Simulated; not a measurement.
# BRh, r2SCAN: a self-consistent calculation at fixed positions

Program: an electronic-structure code (development build), plane waves with its own PAW datasets. The system is an isolated atom, molecule or cluster in a periodic box.

## Input

Lengths are in Å, energies in eV and positions fractional. Keys for the starting density, mixing and convergence are left out.

```yaml
crystal:
  lattice:
    - [11.63504, 0.0, 0.0]
    - [0.0, 11.504977, 0.0]
    - [0.0, 0.0, 11.362002]
  atoms:
    - { symbol: B, position: [0.078845, 0.168483, 0.720987] }
    - { symbol: Rh, position: [0.078194, 0.162924, 0.496098] }
kpoints:
  mp_grid: { grid: [1, 1, 1], shift: [0.0, 0.0, 0.0] }
magnetization:
  spin_polarized: false
scf:
  occupations: { method: fermi_dirac, width: 0.0576 }
  lower_state_search: "off"
hamiltonian:
  pseudopotentials: { kind: paw }
  xc: r2scan
basis:
  ecutwfc: 500
```

## Result

- Free energy: -6561.7486 eV per cell, -3280.8743 eV per atom (its zero depends on the PAW datasets)
- Energy extrapolated to zero smearing: -6561.7292 eV per cell
- Valence electrons: 20
- k-points at the start of the run: 1
- Spin: not polarised

Electrons near each atom are the smooth valence density's integral over a sphere (radii in Å: B 1.15, Rh 1.40). The spheres may overlap, only waves up to 11 Å⁻¹ are summed, and the values aren't ionic charges.

| Atom | Electrons |
|---|---|
| B 1 | 1.91 |
| Rh 2 | 15.83 |

Long-wave Fourier components of the smooth valence density, as its integral over the cell times exp(-iG·r), in electrons:

| h k l | d, Å | Re | Im |
|---|---|---|---|
| 1 0 0 | 11.635 | 17.0 | -9.09 |
| 0 1 0 | 11.505 | 9.91 | -16.5 |
| 0 0 1 | 11.362 | -16.8 | 2.48 |
| 1 1 0 | 8.181 | 0.93 | -18.5 |
| 1 -1 0 | 8.181 | 15.9 | 9.48 |
| 1 0 1 | 8.129 | -13.3 | 9.71 |
| 1 0 -1 | 8.129 | -15.5 | 5.66 |
| 0 1 1 | 8.084 | -6.44 | 15.0 |
| 0 1 -1 | 8.084 | -10.5 | 12.8 |
| 1 1 1 | 6.639 | 1.28 | 15.8 |
| 1 1 -1 | 6.639 | -3.00 | 15.7 |
| 1 -1 1 | 6.639 | -14.7 | -6.20 |
| 1 -1 -1 | 6.639 | -12.4 | -9.82 |
| 2 0 0 | 5.817 | 9.56 | -14.4 |

This state isn't known to be the ground state.
